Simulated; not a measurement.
# Hg2Cl2, a composed functional: a self-consistent calculation at fixed positions

Program: an electronic-structure code (development build), plane waves with its own PAW datasets. The cell matches entry 1011069 of the Crystallography Open Database, at 0.970 times its volume per atom.

## Input

Lengths are in Å, energies in eV and positions fractional. Keys for the starting density, mixing and convergence are left out.

```yaml
crystal:
  lattice:
    - [-2.21219382, 2.21219382, 5.38943863]
    - [2.21219382, -2.21219382, 5.38943863]
    - [2.21219382, 2.21219382, -5.38943863]
  atoms:
    - { symbol: Hg, position: [0.11, 0.11, 0.0] }
    - { symbol: Hg, position: [0.89, 0.89, 0.0] }
    - { symbol: Cl, position: [0.36, 0.36, 0.0] }
    - { symbol: Cl, position: [0.64, 0.64, 0.0] }
kpoints:
  mp_grid: { grid: [5, 5, 6], shift: [0.0, 0.0, 0.5] }
magnetization:
  spin_polarized: false
scf:
  occupations: { method: fermi_dirac }
  lower_state_search: "off"
hamiltonian:
  pseudopotentials: { kind: paw }
  xc: { exchange: r2scan, correlation: pbe }
basis:
  ecutwfc: 500
```

## Result

- Free energy: -29821.4689 eV per cell, -7455.3672 eV per atom (its zero depends on the PAW datasets)
- Energy extrapolated to zero smearing: -29821.4689 eV per cell
- Valence electrons: 54
- k-points at the start of the run: 45
- Spin: not polarised

Electrons near each atom are the smooth valence density's integral over a sphere (radii in Å: Hg 1.40, Cl 1.28). The spheres may overlap, only waves up to 11 Å⁻¹ are summed, and the values aren't ionic charges.

| Atom | Electrons |
|---|---|
| Hg 1 | 18.58 |
| Hg 2 | 18.58 |
| Cl 3 | 6.18 |
| Cl 4 | 6.18 |

Long-wave Fourier components of the smooth valence density, as its integral over the cell times exp(-iG·r), in electrons:

| h k l | d, Å | Re | Im |
|---|---|---|---|
| 1 1 -1 | 5.389 | 4.34 | 0.00 |
| 0 1 0 | 4.093 | 17.3 | 0.00 |
| 0 1 -1 | 4.093 | 17.3 | 0.00 |
| 1 0 0 | 4.093 | 17.3 | 0.00 |
| 1 0 -1 | 4.093 | 17.3 | 0.00 |
| 0 0 1 | 3.128 | 33.3 | 0.00 |
| 1 -1 0 | 3.128 | 33.3 | 0.00 |
| 1 2 -2 | 2.789 | -5.58 | 0.00 |
| 1 2 -1 | 2.789 | -5.58 | 0.00 |
| 2 1 -2 | 2.789 | -5.58 | 0.00 |
| 2 1 -1 | 2.789 | -5.58 | 0.00 |
| 0 2 -1 | 2.706 | 3.26 | 0.00 |
| 1 1 0 | 2.706 | 3.26 | 0.00 |
| 1 1 -2 | 2.706 | 3.26 | 0.00 |

This state isn't known to be the ground state.
